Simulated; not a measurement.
# Sc6Si6Ir4, a composed functional: a self-consistent calculation at fixed positions

Program: an electronic-structure code (development build), plane waves with its own PAW datasets. The cell is a known structure type with other elements put in, then strained and with its atoms displaced. It was generated, and needn't be a real material.

## Input

Lengths are in Å, energies in eV and positions fractional. Keys for the starting density, mixing and convergence are left out.

```yaml
crystal:
  lattice:
    - [3.964327, -0.017418, 0.019052]
    - [2.003356, -4.945977, -0.036008]
    - [-0.062744, -0.123246, -13.239324]
  atoms:
    - { symbol: Sc, position: [0.343838, 0.287117, 0.754287] }
    - { symbol: Sc, position: [0.629893, 0.737108, 0.253462] }
    - { symbol: Si, position: [0.381842, 0.24239, 0.95724] }
    - { symbol: Si, position: [0.67213, 0.730985, 0.456421] }
    - { symbol: Si, position: [0.579408, 0.79068, 0.028461] }
    - { symbol: Si, position: [0.36456, 0.232182, 0.546309] }
    - { symbol: Sc, position: [0.078289, 0.85049, 0.890784] }
    - { symbol: Sc, position: [0.900958, 0.193489, 0.382347] }
    - { symbol: Sc, position: [0.963029, 0.143106, 0.117681] }
    - { symbol: Sc, position: [0.067354, 0.834171, 0.611716] }
    - { symbol: Ir, position: [0.228787, 0.572622, 0.411721] }
    - { symbol: Ir, position: [0.785718, 0.408388, 0.896713] }
    - { symbol: Ir, position: [0.75029, 0.457034, 0.594798] }
    - { symbol: Ir, position: [0.245746, 0.568403, 0.095605] }
    - { symbol: Si, position: [0.64011, 0.682133, 0.762386] }
    - { symbol: Si, position: [0.375713, 0.320189, 0.235469] }
kpoints:
  mp_grid: { grid: [5, 4, 2], shift: [0.0, 0.0, 0.0] }
magnetization:
  spin_polarized: false
scf:
  occupations: { method: methfessel_paxton, width: 0.0599 }
  lower_state_search: "off"
hamiltonian:
  pseudopotentials: { kind: paw }
  xc: { exchange: rpw86, correlation: lyp }
basis:
  ecutwfc: 420
```

## Result

- Free energy: -64833.3782 eV per cell, -4052.0861 eV per atom (its zero depends on the PAW datasets)
- Energy extrapolated to zero smearing: -64833.3779 eV per cell
- Valence electrons: 158
- k-points at the start of the run: 22
- Spin: not polarised

Electrons near each atom are the smooth valence density's integral over a sphere (radii in Å: Sc 1.40, Si 1.40, Ir 1.40). The spheres may overlap, only waves up to 11 Å⁻¹ are summed, and the values aren't ionic charges.

| Atom | Electrons |
|---|---|
| Sc 1 | 9.73 |
| Sc 2 | 9.65 |
| Si 3 | 4.23 |
| Si 4 | 4.54 |
| Si 5 | 3.97 |
| Si 6 | 3.94 |
| Sc 7 | 9.81 |
| Sc 8 | 9.71 |
| Sc 9 | 9.74 |
| Sc 10 | 9.72 |
| Ir 11 | 16.50 |
| Ir 12 | 16.56 |
| Ir 13 | 16.43 |
| Ir 14 | 16.44 |
| Si 15 | 3.98 |
| Si 16 | 3.96 |

Long-wave Fourier components of the smooth valence density, as its integral over the cell times exp(-iG·r), in electrons:

| h k l | d, Å | Re | Im |
|---|---|---|---|
| 0 0 1 | 13.237 | -0.02 | 0.89 |
| 0 0 2 | 6.619 | 12.6 | 1.17 |
| 0 1 0 | 4.936 | -36.1 | 0.36 |
| 0 1 1 | 4.654 | 13.3 | -4.69 |
| 0 1 -1 | 4.597 | -3.68 | -1.52 |
| 0 0 3 | 4.412 | -4.30 | 0.97 |
| 0 1 2 | 3.993 | -5.25 | 2.03 |
| 0 1 -2 | 3.922 | -13.3 | 2.66 |
| 1 1 0 | 3.690 | 23.6 | -1.67 |
| 1 0 0 | 3.667 | 14.6 | -1.49 |
| 1 1 -1 | 3.556 | -3.66 | -0.15 |
| 1 1 1 | 3.553 | 7.36 | -1.58 |
| 1 0 -1 | 3.549 | 8.49 | -4.58 |
| 1 0 1 | 3.520 | -6.98 | -2.43 |

This state isn't known to be the ground state.
